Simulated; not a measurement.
# I3CsGeBe4Sr2N4, r2SCAN: a self-consistent calculation at fixed positions

Program: an electronic-structure code (development build), plane waves with its own PAW datasets. The cell is a stack of two films. It was generated, and needn't be a real material.

## Input

Lengths are in Å, energies in eV and positions fractional. Keys for the starting density, mixing and convergence are left out.

```yaml
crystal:
  lattice:
    - [5.71437, 0.17093, 0.052665]
    - [-0.239188, -5.503358, -0.190385]
    - [0.100436, 0.36216, 11.297075]
  atoms:
    - { symbol: I, position: [0.991629, 0.913763, 0.143113] }
    - { symbol: I, position: [0.979646, 0.432254, 0.439917] }
    - { symbol: I, position: [0.498641, 0.930249, 0.437518] }
    - { symbol: Cs, position: [0.49529, 0.433206, 0.139333] }
    - { symbol: Ge, position: [0.015463, 0.963385, 0.46397] }
    - { symbol: Be, position: [0.854221, 0.713931, 0.801943] }
    - { symbol: Be, position: [0.50163, 0.07218, 0.87617] }
    - { symbol: Be, position: [0.84878, 0.695728, 0.96379] }
    - { symbol: Be, position: [0.221279, 0.319527, 0.871164] }
    - { symbol: Sr, position: [0.853016, 0.195949, 0.712657] }
    - { symbol: Sr, position: [0.355748, 0.682968, 0.719359] }
    - { symbol: "N", position: [0.339601, 0.200469, 0.760986] }
    - { symbol: "N", position: [0.006441, 0.537311, 0.888356] }
    - { symbol: "N", position: [0.862136, 0.689151, 0.655903] }
    - { symbol: "N", position: [0.701021, 0.856901, 0.889185] }
kpoints:
  mp_grid: { grid: [3, 4, 2], shift: [0.0, 0.5, 0.5] }
magnetization:
  spin_polarized: false
scf:
  occupations: { method: fermi_dirac }
  lower_state_search: "off"
hamiltonian:
  pseudopotentials: { kind: paw }
  xc: r2scan
basis:
  ecutwfc: 500
```

## Result

- Free energy: -41603.0694 eV per cell, -2773.5380 eV per atom (its zero depends on the PAW datasets)
- Energy extrapolated to zero smearing: -41603.0348 eV per cell
- Valence electrons: 122
- k-points at the start of the run: 12
- Spin: not polarised

Electrons near each atom are the smooth valence density's integral over a sphere (radii in Å: I 1.40, Cs 1.40, Ge 1.40, Be 1.31, Sr 1.40, N 1.02). The spheres may overlap, only waves up to 11 Å⁻¹ are summed, and the values aren't ionic charges.

| Atom | Electrons |
|---|---|
| I 1 | 15.16 |
| I 2 | 15.14 |
| I 3 | 15.11 |
| Cs 4 | 6.68 |
| Ge 5 | 12.64 |
| Be 6 | 4.09 |
| Be 7 | 2.32 |
| Be 8 | 3.79 |
| Be 9 | 2.96 |
| Sr 10 | 8.06 |
| Sr 11 | 8.02 |
| N 12 | 4.84 |
| N 13 | 5.01 |
| N 14 | 4.68 |
| N 15 | 5.09 |

Long-wave Fourier components of the smooth valence density, as its integral over the cell times exp(-iG·r), in electrons:

| h k l | d, Å | Re | Im |
|---|---|---|---|
| 0 0 1 | 11.277 | -22.0 | 3.89 |
| 1 0 0 | 5.701 | 24.7 | 6.08 |
| 0 0 2 | 5.638 | 8.74 | 8.52 |
| 0 1 0 | 5.485 | 15.8 | 13.2 |
| 1 0 1 | 5.117 | -7.12 | -5.52 |
| 0 1 -1 | 5.065 | -9.52 | 11.5 |
| 1 0 -1 | 5.059 | -4.38 | 7.78 |
| 0 1 1 | 4.810 | -5.02 | -7.75 |
| 1 -1 0 | 4.104 | 0.17 | 2.76 |
| 0 1 -2 | 4.067 | 4.35 | 5.58 |
| 1 0 2 | 4.038 | 10.1 | -0.28 |
| 1 0 -2 | 3.981 | 9.70 | 6.76 |
| 1 -1 1 | 3.932 | 12.1 | -16.0 |
| 1 1 0 | 3.817 | -4.24 | 1.51 |

This state isn't known to be the ground state.
